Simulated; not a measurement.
# GeOs, PBE: a self-consistent calculation at fixed positions

Program: an electronic-structure code (development build), plane waves with its own PAW datasets. The system is an isolated atom, molecule or cluster in a periodic box.

## Input

Lengths are in Å, energies in eV and positions fractional. Keys for the starting density, mixing and convergence are left out.

```yaml
crystal:
  lattice:
    - [6.989495, 0.0, 0.0]
    - [0.0, 7.941359, 0.0]
    - [0.0, 0.0, 10.461189]
  atoms:
    - { symbol: Ge, position: [0.06756, 0.425214, 0.567246] }
    - { symbol: Os, position: [0.962382, 0.649464, 0.794446] }
kpoints:
  mp_grid: { grid: [1, 1, 1], shift: [0.0, 0.0, 0.0] }
magnetization:
  spin_polarized: false
scf:
  occupations: { method: fermi_dirac }
  lower_state_search: "off"
hamiltonian:
  pseudopotentials: { kind: paw }
  xc: pbe
basis:
  ecutwfc: 420
```

## Result

- Free energy: -15668.4959 eV per cell, -7834.2479 eV per atom (its zero depends on the PAW datasets)
- Energy extrapolated to zero smearing: -15668.2841 eV per cell
- Valence electrons: 30
- k-points at the start of the run: 1
- Spin: not polarised

Electrons near each atom are the smooth valence density's integral over a sphere (radii in Å: Ge 1.40, Os 1.40). The spheres may overlap, only waves up to 11 Å⁻¹ are summed, and the values aren't ionic charges.

| Atom | Electrons |
|---|---|
| Ge 1 | 12.27 |
| Os 2 | 14.15 |

Long-wave Fourier components of the smooth valence density, as its integral over the cell times exp(-iG·r), in electrons:

| h k l | d, Å | Re | Im |
|---|---|---|---|
| 0 0 1 | 10.461 | -7.94 | 20.2 |
| 0 1 0 | 7.941 | -20.3 | 5.99 |
| 1 0 0 | 6.989 | 25.4 | -1.91 |
| 0 1 1 | 6.325 | -0.67 | -4.49 |
| 0 1 -1 | 6.325 | 16.3 | 20.7 |
| 1 0 1 | 5.812 | -7.58 | 22.7 |
| 1 0 -1 | 5.812 | -5.65 | -11.9 |
| 1 1 0 | 5.247 | -21.9 | 7.84 |
| 1 -1 0 | 5.247 | -12.6 | -2.71 |
| 0 0 2 | 5.231 | -3.33 | -2.13 |
| 1 1 1 | 4.690 | 0.50 | -11.3 |
| 1 1 -1 | 4.690 | 15.5 | 16.5 |
| 1 -1 1 | 4.690 | 12.6 | -19.0 |
| 1 -1 -1 | 4.690 | -2.08 | -3.53 |

This state isn't known to be the ground state.
